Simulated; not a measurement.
# Ti2O6, revPBE: a self-consistent calculation at fixed positions

Program: an electronic-structure code (development build), plane waves with its own PAW datasets. The cell is a known structure type with other elements put in, at an estimated volume. It was generated, and needn't be a real material.

## Input

Lengths are in Å, energies in eV and positions fractional. Keys for the starting density, mixing and convergence are left out.

```yaml
crystal:
  lattice:
    - [3.602213, 0.0, 3.602213]
    - [0.0, 3.602213, 0.0]
    - [3.602213, 0.0, -3.602213]
  atoms:
    - { symbol: Ti, position: [0.0, 0.0, 0.0], spin: 1.0 }
    - { symbol: Ti, position: [0.5, 0.0, 0.5], spin: 1.0 }
    - { symbol: O, position: [0.25, 0.0, 0.25] }
    - { symbol: O, position: [0.75, 0.0, 0.75] }
    - { symbol: O, position: [0.0, 0.5, 0.0] }
    - { symbol: O, position: [0.5, 0.5, 0.5] }
    - { symbol: O, position: [0.25, 0.0, 0.75] }
    - { symbol: O, position: [0.75, 0.0, 0.25] }
kpoints:
  mp_grid: { grid: [4, 5, 4], shift: [0.5, 0.0, 0.5] }
magnetization:
  spin_polarized: true
scf:
  occupations: { method: fermi_dirac }
hamiltonian:
  pseudopotentials: { kind: paw }
  xc: revpbe
basis:
  ecutwfc: 420
```

## Result

- Free energy: -8413.6521 eV per cell, -1051.7065 eV per atom (its zero depends on the PAW datasets)
- Energy extrapolated to zero smearing: -8413.5635 eV per cell
- Valence electrons: 60
- k-points at the start of the run: 9
- Spin: collinear
- Total spin moment of the cell: about -3.9 μB

Electrons near each atom are the smooth valence density's integral over a sphere (radii in Å: Ti 1.40, O 0.95). The spheres may overlap, only waves up to 11 Å⁻¹ are summed, and the values aren't ionic charges. The spin moments are the program's own, from other spheres that don't overlap.

| Atom | Electrons | Spin moment, μB |
|---|---|---|
| Ti 1 | 13.82 | 0.08 |
| Ti 2 | 13.82 | 0.08 |
| O 3 | 5.67 | -0.59 |
| O 4 | 5.67 | -0.59 |
| O 5 | 5.67 | -0.61 |
| O 6 | 5.67 | -0.61 |
| O 7 | 5.67 | -0.59 |
| O 8 | 5.67 | -0.59 |

Long-wave Fourier components of the smooth valence density, as its integral over the cell times exp(-iG·r), in electrons:

| h k l | d, Å | Re | Im |
|---|---|---|---|
| 0 1 0 | 3.602 | 26.1 | 0.00 |
| 1 0 1 | 3.602 | 26.1 | 0.00 |
| 1 0 -1 | 3.602 | 26.1 | 0.00 |
| 0 0 2 | 2.547 | 4.79 | 0.00 |
| 1 1 1 | 2.547 | 4.80 | 0.00 |
| 1 1 -1 | 2.547 | 4.80 | 0.00 |
| 1 -1 1 | 2.547 | 4.80 | 0.00 |
| 1 -1 -1 | 2.547 | 4.80 | 0.00 |
| 2 0 0 | 2.547 | 4.79 | 0.00 |
| 0 1 2 | 2.080 | -8.83 | 0.00 |
| 0 1 -2 | 2.080 | -8.83 | 0.00 |
| 2 1 0 | 2.080 | -8.83 | 0.00 |
| 2 -1 0 | 2.080 | -8.83 | 0.00 |
| 0 2 0 | 1.801 | 23.9 | 0.00 |

This state isn't known to be the ground state.
